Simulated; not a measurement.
# N, PBE: a self-consistent calculation at fixed positions

Program: an electronic-structure code (development build), plane waves with its own PAW datasets. The cell is a known structure type with other elements put in, then strained and with its atoms displaced. It was generated, and needn't be a real material.

## Input

Lengths are in Å, energies in eV and positions fractional. Keys for the starting density, mixing and convergence are left out.

```yaml
crystal:
  lattice:
    - [-0.001517, 1.620847, 1.640041]
    - [1.649832, -0.01794, 1.656464]
    - [1.638856, 1.626294, -0.006964]
  atoms:
    - { symbol: "N", position: [0.999329, 0.898275, 0.987516] }
kpoints:
  mp_grid: { grid: [9, 9, 9], shift: [0.5, 0.5, 0.0] }
magnetization:
  spin_polarized: false
scf:
  occupations: { method: fermi_dirac }
  lower_state_search: "off"
hamiltonian:
  pseudopotentials: { kind: paw }
  xc: pbe
basis:
  ecutwfc: 420
```

## Result

- Free energy: -379.3753 eV per cell, -379.3753 eV per atom (its zero depends on the PAW datasets)
- Energy extrapolated to zero smearing: -379.3627 eV per cell
- Valence electrons: 5
- k-points at the start of the run: 365
- Spin: not polarised

Electrons near each atom are the smooth valence density's integral over a sphere (radii in Å: N 1.02). The spheres may overlap, only waves up to 11 Å⁻¹ are summed, and the values aren't ionic charges.

| Atom | Electrons |
|---|---|
| N 1 | 4.12 |

Long-wave Fourier components of the smooth valence density, as its integral over the cell times exp(-iG·r), in electrons:

| h k l | d, Å | Re | Im |
|---|---|---|---|
| 0 1 0 | 1.915 | 1.38 | 1.03 |
| 0 0 1 | 1.898 | 1.69 | 0.13 |
| 1 0 0 | 1.889 | 1.68 | 0.01 |
| 1 1 1 | 1.887 | 1.26 | 1.11 |
| 1 1 0 | 1.652 | 1.01 | 0.76 |
| 0 1 1 | 1.645 | 0.94 | 0.82 |
| 1 0 1 | 1.632 | 1.22 | 0.10 |
| 0 1 -1 | 1.169 | 0.36 | 0.23 |
| 1 2 1 | 1.169 | 0.09 | 0.42 |
| 1 -1 0 | 1.163 | 0.34 | -0.25 |
| 1 0 -1 | 1.162 | 0.42 | -0.03 |
| 1 1 2 | 1.154 | 0.28 | 0.29 |
| 2 1 1 | 1.153 | 0.30 | 0.27 |
| 1 2 0 | 1.001 | 0.06 | 0.19 |

This state isn't known to be the ground state.
